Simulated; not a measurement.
# Ni4As4, a composed functional: a self-consistent calculation at fixed positions

Program: an electronic-structure code (development build), plane waves with its own PAW datasets. The cell is a known structure type with other elements put in, then strained and with its atoms displaced. It was generated, and needn't be a real material.

## Input

Lengths are in Å, energies in eV and positions fractional. Keys for the starting density, mixing and convergence are left out.

```yaml
crystal:
  lattice:
    - [4.586108, -0.071581, -0.024686]
    - [-0.071581, 4.738972, 0.005257]
    - [-0.024686, 0.005257, 4.586257]
  atoms:
    - { symbol: Ni, position: [0.116903, 0.12193, 0.190654] }
    - { symbol: Ni, position: [0.376531, 0.846639, 0.619484] }
    - { symbol: Ni, position: [0.634873, 0.39952, 0.852466] }
    - { symbol: Ni, position: [0.88746, 0.680076, 0.410322] }
    - { symbol: As, position: [0.850684, 0.853551, 0.803605] }
    - { symbol: As, position: [0.684929, 0.126225, 0.346298] }
    - { symbol: As, position: [0.373768, 0.690077, 0.120137] }
    - { symbol: As, position: [0.169972, 0.306842, 0.626054] }
kpoints:
  mp_grid: { grid: [2, 2, 2], shift: [0, 0, 0] }
magnetization:
  spin_polarized: false
scf:
  occupations: { method: fermi_dirac }
hamiltonian:
  pseudopotentials: { kind: paw }
  xc:
    exchange: pbe
    correlation: pbe
    exx: { coeff: 0.249, omega: 0.328 }
basis:
  ecutwfc: 420
```

## Result

The hybrid ran on the mesh above. Its free energy and density were then corrected to a 4×4×4 mesh, by adding the change that a PBE run showed between the two meshes.

- Free energy: -42777.6429 eV per cell, -5347.2054 eV per atom (its zero depends on the PAW datasets)
- Valence electrons: 132
- k-points at the start of the run: 8
- Spin: not polarised

Electrons near each atom are the smooth valence density's integral over a sphere (radii in Å: Ni 1.38, As 1.40). The spheres may overlap, only waves up to 11 Å⁻¹ are summed, and the values aren't ionic charges.

| Atom | Electrons |
|---|---|
| Ni 1 | 18.36 |
| Ni 2 | 18.35 |
| Ni 3 | 18.06 |
| Ni 4 | 18.46 |
| As 5 | 14.83 |
| As 6 | 14.65 |
| As 7 | 14.40 |
| As 8 | 14.46 |

Long-wave Fourier components of the smooth valence density, as the integral over the cell of the density times exp(-iG·r), in electrons:

| h k l | d, Å | Re | Im |
|---|---|---|---|
| 0 1 0 | 4.737 | 8.27 | 8.03 |
| 0 0 1 | 4.586 | -12.4 | 2.10 |
| 1 0 0 | 4.584 | 1.68 | 2.12 |
| 1 -1 0 | 3.346 | 8.79 | -3.07 |
| 0 1 1 | 3.298 | -10.3 | -17.0 |
| 0 1 -1 | 3.292 | -2.40 | 3.16 |
| 1 0 -1 | 3.260 | -3.73 | 12.8 |
| 1 1 0 | 3.245 | 4.58 | -11.1 |
| 1 0 1 | 3.225 | -12.3 | -11.3 |
| 1 -1 -1 | 2.715 | 7.00 | -0.56 |
| 1 -1 1 | 2.691 | 18.7 | 1.79 |
| 1 1 -1 | 2.657 | 27.1 | -4.40 |
| 1 1 1 | 2.641 | 24.8 | -5.84 |
| 0 2 0 | 2.369 | -22.5 | 0.94 |

This state isn't known to be the ground state. Spin polarisation was switched off, and a magnetic state may lie much lower.
